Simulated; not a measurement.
# Ni2Ti2O6, revPBE: a self-consistent calculation at fixed positions

Program: an electronic-structure code (development build), plane waves with its own PAW datasets. The cell matches entry 1010026 of the Crystallography Open Database, at 1.010 times its volume per atom.

## Input

Lengths are in Å, energies in eV and positions fractional. Keys for the starting density, mixing and convergence are left out.

```yaml
crystal:
  lattice:
    - [5.4685669, 0.0, 0.0]
    - [3.12646498, 4.48669324, 0.0]
    - [3.12646498, 1.63205115, 4.17932967]
  atoms:
    - { symbol: Ni, position: [0.353, 0.353, 0.353] }
    - { symbol: Ni, position: [0.647, 0.647, 0.647] }
    - { symbol: Ti, position: [0.142, 0.142, 0.142] }
    - { symbol: Ti, position: [0.858, 0.858, 0.858] }
    - { symbol: O, position: [0.555, 0.945, 0.25] }
    - { symbol: O, position: [0.25, 0.555, 0.945] }
    - { symbol: O, position: [0.945, 0.25, 0.555] }
    - { symbol: O, position: [0.445, 0.055, 0.75] }
    - { symbol: O, position: [0.75, 0.445, 0.055] }
    - { symbol: O, position: [0.055, 0.75, 0.445] }
kpoints:
  mp_grid: { grid: [4, 4, 4], shift: [0.0, 0.0, 0.0] }
magnetization:
  spin_polarized: false
scf:
  occupations: { method: fermi_dirac }
  lower_state_search: "off"
hamiltonian:
  pseudopotentials: { kind: paw }
  xc: revpbe
basis:
  ecutwfc: 420
```

## Result

- Free energy: -20108.7151 eV per cell, -2010.8715 eV per atom (its zero depends on the PAW datasets)
- Energy extrapolated to zero smearing: -20108.5575 eV per cell
- Valence electrons: 96
- k-points at the start of the run: 14
- Spin: not polarised

Electrons near each atom are the smooth valence density's integral over a sphere (radii in Å: Ni 1.38, Ti 1.40, O 0.95). The spheres may overlap, only waves up to 11 Å⁻¹ are summed, and the values aren't ionic charges.

| Atom | Electrons |
|---|---|
| Ni 1 | 17.89 |
| Ni 2 | 17.89 |
| Ti 3 | 11.56 |
| Ti 4 | 11.56 |
| O 5 | 5.70 |
| O 6 | 5.70 |
| O 7 | 5.70 |
| O 8 | 5.70 |
| O 9 | 5.70 |
| O 10 | 5.70 |

Long-wave Fourier components of the smooth valence density, as its integral over the cell times exp(-iG·r), in electrons:

| h k l | d, Å | Re | Im |
|---|---|---|---|
| 1 1 1 | 4.622 | 12.6 | 0.00 |
| 0 0 1 | 4.179 | -7.29 | 0.00 |
| 1 0 0 | 4.179 | -7.29 | 0.00 |
| 0 1 0 | 4.179 | -7.29 | 0.00 |
| 0 1 1 | 3.705 | -14.7 | 0.00 |
| 1 0 1 | 3.705 | -14.7 | 0.00 |
| 1 1 0 | 3.705 | -14.7 | 0.00 |
| 1 1 2 | 2.719 | -31.3 | 0.00 |
| 1 2 1 | 2.719 | -31.3 | 0.00 |
| 2 1 1 | 2.719 | -31.3 | 0.00 |
| 0 1 -1 | 2.531 | 25.7 | 0.00 |
| 1 0 -1 | 2.531 | 25.7 | 0.00 |
| 1 -1 0 | 2.531 | 25.7 | 0.00 |
| 1 2 2 | 2.344 | -0.69 | 0.00 |

This state isn't known to be the ground state.
